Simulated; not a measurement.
# Ni2Sb2Mn2, PBE with spin-orbit coupling: a self-consistent calculation at fixed positions

Program: an electronic-structure code (development build), plane waves with its own PAW datasets. The cell is strained, with displaced atoms. It was generated, and needn't be a real material.

## Input

Lengths are in Å, energies in eV and positions fractional. Keys for the starting density, mixing and convergence are left out.

```yaml
crystal:
  lattice:
    - [-2.938453, 0.002021, 2.937011]
    - [2.896385, 0.003295, 2.894944]
    - [0.001274, 5.832431, 0.005316]
  atoms:
    - { symbol: Ni, position: [0.999465, 0.490641, 0.275412], spin: 2, spin_axis: [0.00022, 1.0, 0.00091] }
    - { symbol: Ni, position: [0.495078, 0.003192, 0.770035], spin: 2, spin_axis: [0.00022, 1.0, 0.00091] }
    - { symbol: Sb, position: [0.004509, 0.944262, 0.987462] }
    - { symbol: Sb, position: [0.506233, 0.493373, 0.51135] }
    - { symbol: Mn, position: [0.007083, 0.002923, 0.502038], spin: 4.5, spin_axis: [0.00022, 1.0, 0.00091] }
    - { symbol: Mn, position: [0.512868, 0.512377, 0.003954], spin: 4.5, spin_axis: [0.00022, 1.0, 0.00091] }
kpoints:
  mp_grid: { grid: [4, 5, 3], shift: [0.0, 0.5, 0.5] }
magnetization:
  noncollinear: true
  spin_orbit: true
scf:
  occupations: { method: fermi_dirac }
hamiltonian:
  pseudopotentials: { kind: paw_fr }
  xc: pbe
basis:
  ecutwfc: 420
```

## Result

- Free energy: -32452.5227 eV per cell, -5408.7538 eV per atom (its zero depends on the PAW datasets)
- Energy extrapolated to zero smearing: -32452.4956 eV per cell
- Valence electrons: 96
- k-points at the start of the run: 60
- Spin: spinor wavefunctions
- Total spin moment of the cell: about (0.0, 8.0, 0.0) μB

Electrons near each atom are the smooth valence density's integral over a sphere (radii in Å: Ni 1.38, Sb 1.40, Mn 1.40). The spheres may overlap, only waves up to 11 Å⁻¹ are summed, and the values aren't ionic charges. The spin moments are the program's own, under a smooth weight round each atom that overlaps its neighbours', so an atom can show some of a neighbour's spin and they needn't add up to the total.

| Atom | Electrons | Spin moment (x, y, z), μB |
|---|---|---|
| Ni 1 | 18.07 | 0.00, 0.38, 0.00 |
| Ni 2 | 18.19 | 0.00, 0.34, 0.00 |
| Sb 3 | 13.37 | 0.00, -0.02, 0.00 |
| Sb 4 | 13.39 | 0.00, -0.03, 0.00 |
| Mn 5 | 14.38 | 0.00, 3.39, 0.00 |
| Mn 6 | 14.39 | 0.00, 3.37, 0.00 |

Long-wave Fourier components of the smooth valence density, as its integral over the cell times exp(-iG·r), in electrons:

| h k l | d, Å | Re | Im |
|---|---|---|---|
| 0 0 1 | 5.832 | -0.57 | 1.82 |
| 1 0 0 | 4.155 | 0.03 | 0.13 |
| 0 1 0 | 4.095 | -0.59 | 2.81 |
| 1 0 1 | 3.385 | -6.33 | -27.3 |
| 1 0 -1 | 3.382 | -7.39 | 28.7 |
| 0 1 1 | 3.354 | 0.00 | 33.7 |
| 0 1 -1 | 3.349 | 1.49 | -23.9 |
| 1 -1 0 | 2.917 | 10.2 | -4.13 |
| 0 0 2 | 2.916 | 11.7 | 6.97 |
| 1 1 0 | 2.916 | 10.2 | -0.50 |
| 1 1 1 | 2.610 | -0.94 | 2.60 |
| 1 -1 -1 | 2.610 | -1.69 | -3.18 |
| 1 -1 1 | 2.609 | 1.48 | -1.25 |
| 1 1 -1 | 2.606 | 0.75 | 0.69 |

This state isn't known to be the ground state.
